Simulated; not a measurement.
# N4P2Li2, PBEsol: a self-consistent calculation at fixed positions

Program: an electronic-structure code (development build), plane waves with its own PAW datasets. The cell matches entry 1540914 of the Crystallography Open Database, at 1.004 times its volume per atom.

## Input

Lengths are in Å, energies in eV and positions fractional. Keys for the starting density, mixing and convergence are left out.

```yaml
crystal:
  lattice:
    - [0.0, 4.581519, 0.0]
    - [4.581519, 0.0, 0.0]
    - [2.29076, 2.29076, -3.564071]
  atoms:
    - { symbol: "N", position: [0.375, 0.2949, 0.75] }
    - { symbol: "N", position: [0.7051, 0.125, 0.25] }
    - { symbol: "N", position: [0.875, 0.9551, 0.75] }
    - { symbol: "N", position: [0.0449, 0.625, 0.25] }
    - { symbol: P, position: [0.0, 0.0, 0.0] }
    - { symbol: P, position: [0.75, 0.25, 0.5] }
    - { symbol: Li, position: [0.5, 0.5, 0.0] }
    - { symbol: Li, position: [0.25, 0.75, 0.5] }
kpoints:
  mp_grid: { grid: [5, 5, 5], shift: [0.0, 0.0, 0.5] }
magnetization:
  spin_polarized: false
scf:
  occupations: { method: fermi_dirac, width: 0.023 }
  lower_state_search: "off"
hamiltonian:
  pseudopotentials: { kind: paw }
  xc: pbesol
basis:
  ecutwfc: 420
```

## Result

- Free energy: -3407.3472 eV per cell, -425.9184 eV per atom (its zero depends on the PAW datasets)
- Energy extrapolated to zero smearing: -3407.3472 eV per cell
- Valence electrons: 36
- k-points at the start of the run: 18
- Spin: not polarised

Electrons near each atom are the smooth valence density's integral over a sphere (radii in Å: N 1.02, P 1.39, Li 1.40). The spheres may overlap, only waves up to 11 Å⁻¹ are summed, and the values aren't ionic charges.

| Atom | Electrons |
|---|---|
| N 1 | 5.32 |
| N 2 | 5.32 |
| N 3 | 5.32 |
| N 4 | 5.32 |
| P 5 | 7.63 |
| P 6 | 7.63 |
| Li 7 | 3.28 |
| Li 8 | 3.28 |

Long-wave Fourier components of the smooth valence density, as its integral over the cell times exp(-iG·r), in electrons:

| h k l | d, Å | Re | Im |
|---|---|---|---|
| 0 1 1 | 3.854 | 3.03 | 3.03 |
| 1 0 1 | 3.854 | 3.03 | -3.03 |
| 0 1 0 | 3.854 | 3.03 | -3.03 |
| 1 0 0 | 3.854 | 3.03 | 3.03 |
| 1 1 2 | 2.397 | 4.98 | -9.91 |
| 1 1 0 | 2.397 | 4.98 | 9.91 |
| 1 -1 1 | 2.397 | 4.98 | 9.91 |
| 1 -1 -1 | 2.397 | 4.98 | -9.91 |
| 0 2 1 | 2.291 | -3.44 | 0.00 |
| 2 0 1 | 2.291 | -3.44 | 0.00 |
| 0 1 -1 | 2.109 | -2.72 | -2.72 |
| 1 0 -1 | 2.109 | -2.72 | 2.72 |
| 0 1 2 | 2.109 | -2.72 | 2.72 |
| 1 0 2 | 2.109 | -2.72 | -2.72 |

This state isn't known to be the ground state.
